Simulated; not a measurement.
# In2Pd4Er2, r2SCAN: a self-consistent calculation at fixed positions

Program: an electronic-structure code (development build), plane waves with its own PAW datasets. The cell is strained, with displaced atoms. It was generated, and needn't be a real material.

## Input

Lengths are in Å, energies in eV and positions fractional. Keys for the starting density, mixing and convergence are left out.

```yaml
crystal:
  lattice:
    - [-3.318444, 6.885064, 3.351897]
    - [3.348088, 0.036136, 3.309267]
    - [3.386064, 3.477261, -0.001839]
  atoms:
    - { symbol: In, position: [0.003234, 0.000982, 0.998255] }
    - { symbol: In, position: [0.503105, 0.507931, 0.991829] }
    - { symbol: Pd, position: [0.1274, 0.374132, 0.255866] }
    - { symbol: Pd, position: [0.631999, 0.885249, 0.243996] }
    - { symbol: Pd, position: [0.365738, 0.127994, 0.752918] }
    - { symbol: Pd, position: [0.880529, 0.631789, 0.738555] }
    - { symbol: Er, position: [0.245449, 0.747569, 0.512607] }
    - { symbol: Er, position: [0.748339, 0.245939, 0.498693] }
kpoints:
  mp_grid: { grid: [3, 5, 5], shift: [0.0, 0.0, 0.5] }
magnetization:
  spin_polarized: false
scf:
  occupations: { method: fermi_dirac }
  lower_state_search: standard
hamiltonian:
  pseudopotentials: { kind: paw }
  xc: r2scan
basis:
  ecutwfc: 500
```

## Result

- Free energy: -63366.2624 eV per cell, -7920.7828 eV per atom (its zero depends on the PAW datasets)
- Energy extrapolated to zero smearing: -63365.8278 eV per cell
- Valence electrons: 142
- k-points at the start of the run: 38
- Spin: not polarised

Electrons near each atom are the smooth valence density's integral over a sphere (radii in Å: In 1.40, Pd 1.40, Er 1.40). The spheres may overlap, only waves up to 11 Å⁻¹ are summed, and the values aren't ionic charges.

| Atom | Electrons |
|---|---|
| In 1 | 11.54 |
| In 2 | 11.50 |
| Pd 3 | 17.32 |
| Pd 4 | 17.32 |
| Pd 5 | 17.32 |
| Pd 6 | 17.33 |
| Er 7 | 20.06 |
| Er 8 | 20.04 |

Long-wave Fourier components of the smooth valence density, as its integral over the cell times exp(-iG·r), in electrons:

| h k l | d, Å | Re | Im |
|---|---|---|---|
| 1 0 0 | 7.790 | 1.84 | -0.76 |
| 1 0 1 | 4.150 | 0.78 | 0.10 |
| 0 1 1 | 4.068 | -0.96 | -0.57 |
| 0 1 0 | 4.003 | 1.11 | -0.07 |
| 0 0 1 | 3.920 | -15.9 | 1.75 |
| 1 1 1 | 3.916 | -13.3 | -0.51 |
| 2 0 0 | 3.895 | -17.4 | -2.11 |
| 1 -1 0 | 3.862 | -13.9 | 0.21 |
| 2 0 1 | 3.450 | -3.12 | 0.18 |
| 1 -1 -1 | 3.359 | -3.12 | 0.30 |
| 1 1 0 | 3.321 | -3.01 | 2.41 |
| 2 1 1 | 3.117 | -0.51 | -0.51 |
| 2 -1 0 | 3.091 | -1.90 | -1.92 |
| 1 0 -1 | 3.085 | -3.97 | -0.41 |

This state isn't known to be the ground state.
